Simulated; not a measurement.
# Y2In4P4, PBE: a self-consistent calculation at fixed positions

Program: an electronic-structure code (development build), plane waves with its own PAW datasets. The cell is disordered. It was generated, and needn't be a real material.

## Input

Lengths are in Å, energies in eV and positions fractional. Keys for the starting density, mixing and convergence are left out.

```yaml
crystal:
  lattice:
    - [5.959716, 0.924791, -0.886533]
    - [0.280888, 6.353476, 0.434056]
    - [-0.425854, 0.376361, 6.65194]
  atoms:
    - { symbol: "Y", position: [0.591692, 0.900143, 0.879889] }
    - { symbol: "Y", position: [0.561727, 0.707051, 0.396148] }
    - { symbol: In, position: [0.779971, 0.191739, 0.542608] }
    - { symbol: In, position: [0.237994, 0.283439, 0.539619] }
    - { symbol: In, position: [0.996082, 0.530017, 0.804856] }
    - { symbol: In, position: [0.250872, 0.163795, 0.128576] }
    - { symbol: P, position: [0.922001, 0.974634, 0.248923] }
    - { symbol: P, position: [0.102805, 0.602826, 0.203406] }
    - { symbol: P, position: [0.164507, 0.836216, 0.600951] }
    - { symbol: P, position: [0.58196, 0.424201, 0.803081] }
kpoints:
  mp_grid: { grid: [3, 3, 3], shift: [0.5, 0.5, 0.0] }
magnetization:
  spin_polarized: false
scf:
  occupations: { method: fermi_dirac }
  lower_state_search: "off"
hamiltonian:
  pseudopotentials: { kind: paw }
  xc: pbe
basis:
  ecutwfc: 420
```

## Result

- Free energy: -33111.8071 eV per cell, -3311.1807 eV per atom (its zero depends on the PAW datasets)
- Energy extrapolated to zero smearing: -33111.6970 eV per cell
- Valence electrons: 94
- k-points at the start of the run: 14
- Spin: not polarised

Electrons near each atom are the smooth valence density's integral over a sphere (radii in Å: Y 1.40, In 1.40, P 1.39). The spheres may overlap, only waves up to 11 Å⁻¹ are summed, and the values aren't ionic charges.

| Atom | Electrons |
|---|---|
| Y 1 | 8.80 |
| Y 2 | 8.77 |
| In 3 | 11.51 |
| In 4 | 11.50 |
| In 5 | 11.53 |
| In 6 | 11.45 |
| P 7 | 4.40 |
| P 8 | 4.33 |
| P 9 | 4.34 |
| P 10 | 4.30 |

Long-wave Fourier components of the smooth valence density, as its integral over the cell times exp(-iG·r), in electrons:

| h k l | d, Å | Re | Im |
|---|---|---|---|
| 0 0 1 | 6.455 | -11.5 | 7.31 |
| 0 1 0 | 6.181 | 0.50 | -10.6 |
| 1 0 0 | 5.835 | 3.58 | -4.82 |
| 1 0 -1 | 4.918 | 9.48 | -6.63 |
| 0 1 1 | 4.881 | 2.35 | -1.26 |
| 1 1 0 | 4.786 | -19.0 | -3.36 |
| 0 1 -1 | 4.138 | 1.49 | 17.2 |
| 1 1 -1 | 3.958 | -9.21 | 4.36 |
| 1 0 1 | 3.910 | -7.82 | -0.40 |
| 1 -1 0 | 3.851 | 1.36 | 8.36 |
| 1 -1 -1 | 3.748 | -2.62 | 7.32 |
| 1 1 1 | 3.740 | -18.6 | -3.67 |
| 0 0 2 | 3.227 | 4.46 | -1.86 |
| 1 0 -2 | 3.142 | 8.16 | 7.68 |

This state isn't known to be the ground state.
